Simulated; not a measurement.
# CoAlF5, PBE: a self-consistent calculation at fixed positions

Program: an electronic-structure code (development build), plane waves with its own PAW datasets. The cell is a known structure type with other elements put in, then strained and with its atoms displaced. It was generated, and needn't be a real material.

## Input

Lengths are in Å, energies in eV and positions fractional. Keys for the starting density, mixing and convergence are left out.

```yaml
crystal:
  lattice:
    - [-0.002228, 0.059798, 3.6556]
    - [3.843186, -2.88795, 1.773339]
    - [3.970054, 3.037222, -1.777992]
  atoms:
    - { symbol: Co, position: [0.96345, 0.016899, 0.98589] }
    - { symbol: Al, position: [0.98182, 0.518327, 0.474579] }
    - { symbol: F, position: [0.02083, 0.758682, 0.768143] }
    - { symbol: F, position: [0.003281, 0.243135, 0.24574] }
    - { symbol: F, position: [0.482843, 0.50034, 0.478683] }
    - { symbol: F, position: [0.746829, 0.795786, 0.218701] }
    - { symbol: F, position: [0.257678, 0.232069, 0.771149] }
kpoints:
  mp_grid: { grid: [6, 4, 4], shift: [0.5, 0.5, 0.5] }
magnetization:
  spin_polarized: false
scf:
  occupations: { method: fermi_dirac }
  lower_state_search: "off"
hamiltonian:
  pseudopotentials: { kind: paw }
  xc: pbe
basis:
  ecutwfc: 420
```

## Result

- Free energy: -9708.2819 eV per cell, -1386.8974 eV per atom (its zero depends on the PAW datasets)
- Energy extrapolated to zero smearing: -9708.1788 eV per cell
- Valence electrons: 55
- k-points at the start of the run: 48
- Spin: not polarised

Electrons near each atom are the smooth valence density's integral over a sphere (radii in Å: Co 1.39, Al 1.40, F 0.96). The spheres may overlap, only waves up to 11 Å⁻¹ are summed, and the values aren't ionic charges.

| Atom | Electrons |
|---|---|
| Co 1 | 16.47 |
| Al 2 | 4.83 |
| F 3 | 6.71 |
| F 4 | 6.73 |
| F 5 | 6.81 |
| F 6 | 6.82 |
| F 7 | 6.75 |

Long-wave Fourier components of the smooth valence density, as its integral over the cell times exp(-iG·r), in electrons:

| h k l | d, Å | Re | Im |
|---|---|---|---|
| 0 0 1 | 4.841 | 9.96 | 0.26 |
| 0 1 0 | 4.658 | 9.99 | -1.62 |
| 0 1 1 | 3.904 | 20.6 | 0.55 |
| 1 0 -1 | 3.312 | 6.89 | 2.25 |
| 1 1 0 | 3.307 | 8.01 | 3.28 |
| 1 0 0 | 3.166 | 18.1 | 1.50 |
| 1 1 -1 | 3.072 | 14.9 | 0.57 |
| 0 1 -1 | 2.990 | 18.7 | -1.62 |
| 1 1 1 | 2.482 | -3.08 | 2.46 |
| 1 0 -2 | 2.441 | -5.83 | 1.39 |
| 1 -1 -1 | 2.436 | -4.11 | 3.07 |
| 0 1 2 | 2.422 | 5.72 | -0.39 |
| 0 0 2 | 2.421 | -2.87 | 3.53 |
| 1 2 0 | 2.388 | -6.20 | 1.12 |

This state isn't known to be the ground state.
